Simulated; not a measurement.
# HoSb, PBE +U: a self-consistent calculation at fixed positions

Program: an electronic-structure code (development build), plane waves with its own PAW datasets. The cell is a known structure type with other elements put in, at an estimated volume. It was generated, and needn't be a real material.

## Input

Lengths are in Å, energies in eV and positions fractional. Keys for the starting density, mixing and convergence are left out.

```yaml
crystal:
  lattice:
    - [0.0, 3.0558208, 3.0558208]
    - [3.0558208, 0.0, 3.0558208]
    - [3.0558208, 3.0558208, 0.0]
  symmetry: { detect: false, time_reversal: true }
  atoms:
    - { symbol: Ho, position: [0.0, 0.0, 0.0], spin: 4.0 }
    - { symbol: Sb, position: [0.5, 0.5, 0.5] }
kpoints:
  mp_grid: { grid: [5, 5, 5], shift: [0.0, 0.0, 0.0] }
magnetization:
  spin_polarized: true
scf:
  occupations: { method: fermi_dirac, width: 0.0111 }
hamiltonian:
  pseudopotentials: { kind: paw }
  xc: pbe
  hubbard:
    projectors: all-electron-ortho-atomic
    sites: [{ species: Ho, l: f, u_eff: 3.03 }]
basis:
  ecutwfc: 420
```

## Result

- Free energy: -17805.4282 eV per cell, -8902.7141 eV per atom (its zero depends on the PAW datasets)
- Energy extrapolated to zero smearing: -17805.4280 eV per cell
- Valence electrons: 36
- k-points at the start of the run: 63
- Spin: collinear
- Total spin moment of the cell: about 4.0 μB

Electrons near each atom are the smooth valence density's integral over a sphere (radii in Å: Ho 1.40, Sb 1.40). The spheres may overlap, only waves up to 11 Å⁻¹ are summed, and the values aren't ionic charges. The spin moments are the program's own, from other spheres that don't overlap.

| Atom | Electrons | Spin moment, μB |
|---|---|---|
| Ho 1 | 18.76 | 3.94 |
| Sb 2 | 13.34 | -0.01 |

Eigenvalues of the Hubbard occupation matrices (spin up; spin down):

- Ho 1 4f: 1.00 1.00 1.00 1.00 1.00 1.00 1.00; 0.00 0.04 0.05 0.05 1.00 1.00 1.00

Long-wave Fourier components of the smooth valence density, as its integral over the cell times exp(-iG·r), in electrons:

| h k l | d, Å | Re | Im |
|---|---|---|---|
| 0 1 0 | 3.529 | 4.68 | 0.00 |
| 1 0 0 | 3.529 | 4.68 | 0.00 |
| 0 0 1 | 3.529 | 4.68 | 0.00 |
| 1 1 1 | 3.529 | 4.68 | 0.00 |
| 0 1 1 | 3.056 | 22.6 | 0.00 |
| 1 0 1 | 3.056 | 22.6 | 0.00 |
| 1 1 0 | 3.056 | 22.6 | 0.00 |
| 0 1 -1 | 2.161 | 16.5 | 0.00 |
| 1 0 -1 | 2.161 | 16.5 | 0.00 |
| 1 1 2 | 2.161 | 16.5 | 0.00 |
| 1 2 1 | 2.161 | 16.5 | 0.00 |
| 1 -1 0 | 2.161 | 16.5 | 0.00 |
| 2 1 1 | 2.161 | 16.5 | 0.00 |
| 0 2 1 | 1.843 | 3.17 | 0.00 |

This state isn't known to be the ground state. An open f shell has many self-consistent states, and a run often ends in a higher one.
